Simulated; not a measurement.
# NiBr2, HSE06: a self-consistent calculation at fixed positions

Program: an electronic-structure code (development build), plane waves with its own PAW datasets. The cell is a known structure type with other elements put in, then strained and with its atoms displaced. It was generated, and needn't be a real material.

## Input

Lengths are in Å, energies in eV and positions fractional. Keys for the starting density, mixing and convergence are left out.

```yaml
crystal:
  lattice:
    - [0.041949, 3.569685, -0.006535]
    - [3.556145, -1.741316, 0.019814]
    - [-0.128888, 1.794887, -5.902736]
  atoms:
    - { symbol: Ni, position: [0.947026, 0.97106, 0.010968] }
    - { symbol: Br, position: [0.687974, 0.183798, 0.758299] }
    - { symbol: Br, position: [0.279099, 0.796852, 0.246824] }
kpoints:
  mp_grid: { grid: [4, 3, 2], shift: [0, 0, 0] }
magnetization:
  spin_polarized: false
scf:
  occupations: { method: fermi_dirac, width: 0.0196 }
hamiltonian:
  pseudopotentials: { kind: paw }
  xc: hse06
basis:
  ecutwfc: 420
```

## Result

The hybrid ran on the mesh above. Its free energy and density were then corrected to a 6×5×3 mesh, by adding the change that a PBE run showed between the two meshes.

- Free energy: -11409.1957 eV per cell, -3803.0652 eV per atom (its zero depends on the PAW datasets)
- Valence electrons: 32
- k-points at the start of the run: 14
- Spin: not polarised

Electrons near each atom are the smooth valence density's integral over a sphere (radii in Å: Ni 1.38, Br 1.40). The spheres may overlap, only waves up to 11 Å⁻¹ are summed, and the values aren't ionic charges.

| Atom | Electrons |
|---|---|
| Ni 1 | 17.45 |
| Br 2 | 6.08 |
| Br 3 | 6.14 |

Long-wave Fourier components of the smooth valence density, as the integral over the cell of the density times exp(-iG·r), in electrons:

| h k l | d, Å | Re | Im |
|---|---|---|---|
| 0 0 1 | 5.899 | 16.9 | -1.13 |
| 0 1 0 | 3.575 | 16.9 | 2.77 |
| 1 0 0 | 3.118 | 11.3 | 4.34 |
| 1 0 1 | 3.102 | 7.42 | 3.10 |
| 0 1 -1 | 3.099 | 7.84 | 3.00 |
| 1 -1 1 | 3.068 | 13.0 | 1.11 |
| 1 -1 0 | 3.042 | 7.66 | 1.83 |
| 0 1 1 | 3.017 | 18.7 | 1.76 |
| 0 0 2 | 2.949 | 7.87 | -1.69 |
| 1 0 -1 | 2.506 | 15.0 | 5.30 |
| 1 -1 2 | 2.485 | 16.0 | 0.20 |
| 1 0 2 | 2.481 | 12.8 | 2.44 |
| 1 -1 -1 | 2.445 | 12.0 | 2.66 |
| 0 1 -2 | 2.309 | 9.87 | 3.61 |

This state isn't known to be the ground state. Spin polarisation was switched off, and a magnetic state may lie much lower.
